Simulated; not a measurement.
# Tb2B6Mo2, PBE: a self-consistent calculation at fixed positions

Program: an electronic-structure code (development build), plane waves with its own PAW datasets. The cell is a known structure type with other elements put in, at an estimated volume. It was generated, and needn't be a real material.

## Input

Lengths are in Å, energies in eV and positions fractional. Keys for the starting density, mixing and convergence are left out.

```yaml
crystal:
  lattice:
    - [6.94932908, 0.0, 0.0]
    - [0.0, 3.22524574, 0.0]
    - [-1.11048062, 0.0, 5.40982209]
  atoms:
    - { symbol: Tb, position: [0.2909, 0.25, 0.8236] }
    - { symbol: Tb, position: [0.7091, 0.75, 0.1764] }
    - { symbol: B, position: [0.992, 0.25, 0.41] }
    - { symbol: B, position: [0.008, 0.75, 0.59] }
    - { symbol: Mo, position: [0.7783, 0.25, 0.6903] }
    - { symbol: Mo, position: [0.2217, 0.75, 0.3097] }
    - { symbol: B, position: [0.996, 0.25, 0.085] }
    - { symbol: B, position: [0.004, 0.75, 0.915] }
    - { symbol: B, position: [0.475, 0.25, 0.416] }
    - { symbol: B, position: [0.525, 0.75, 0.584] }
kpoints:
  mp_grid: { grid: [3, 6, 4], shift: [0.0, 0.5, 0.0] }
magnetization:
  spin_polarized: true
scf:
  occupations: { method: methfessel_paxton, width: 0.0369 }
hamiltonian:
  pseudopotentials: { kind: paw }
  xc: pbe
basis:
  ecutwfc: 420
```

## Result

- Free energy: -30740.7736 eV per cell, -3074.0774 eV per atom (its zero depends on the PAW datasets)
- Energy extrapolated to zero smearing: -30740.7738 eV per cell
- Valence electrons: 84
- k-points at the start of the run: 21
- Spin: collinear
- Total spin moment of the cell: about 11.8 μB

Electrons near each atom are the smooth valence density's integral over a sphere (radii in Å: Tb 1.40, B 1.15, Mo 1.40). The spheres may overlap, only waves up to 11 Å⁻¹ are summed, and the values aren't ionic charges. The spin moments are the program's own, from other spheres that don't overlap.

| Atom | Electrons | Spin moment, μB |
|---|---|---|
| Tb 1 | 16.92 | 5.93 |
| Tb 2 | 16.92 | 5.93 |
| B 3 | 3.15 | -0.01 |
| B 4 | 3.15 | -0.01 |
| Mo 5 | 12.83 | -0.07 |
| Mo 6 | 12.83 | -0.07 |
| B 7 | 3.16 | -0.01 |
| B 8 | 3.16 | -0.01 |
| B 9 | 2.97 | -0.01 |
| B 10 | 2.97 | -0.01 |

Long-wave Fourier components of the smooth valence density, as its integral over the cell times exp(-iG·r), in electrons:

| h k l | d, Å | Re | Im |
|---|---|---|---|
| 1 0 0 | 6.807 | 0.98 | 0.00 |
| 0 0 1 | 5.410 | 1.70 | 0.00 |
| 1 0 -1 | 4.723 | -7.10 | 0.00 |
| 1 0 1 | 3.873 | 4.98 | 0.00 |
| 2 0 0 | 3.404 | -28.7 | 0.00 |
| 2 0 -1 | 3.184 | 8.88 | 0.00 |
| 1 1 0 | 2.915 | -7.20 | 0.00 |
| 1 -1 0 | 2.915 | 7.20 | 0.00 |
| 0 1 1 | 2.770 | 28.5 | 0.00 |
| 0 1 -1 | 2.770 | -28.5 | 0.00 |
| 1 0 -2 | 2.708 | -23.1 | 0.00 |
| 0 0 2 | 2.705 | -19.4 | 0.00 |
| 1 1 -1 | 2.663 | -9.74 | 0.00 |
| 1 -1 -1 | 2.663 | 9.74 | 0.00 |

This state isn't known to be the ground state. An open f shell has many self-consistent states, and a run often ends in a higher one.
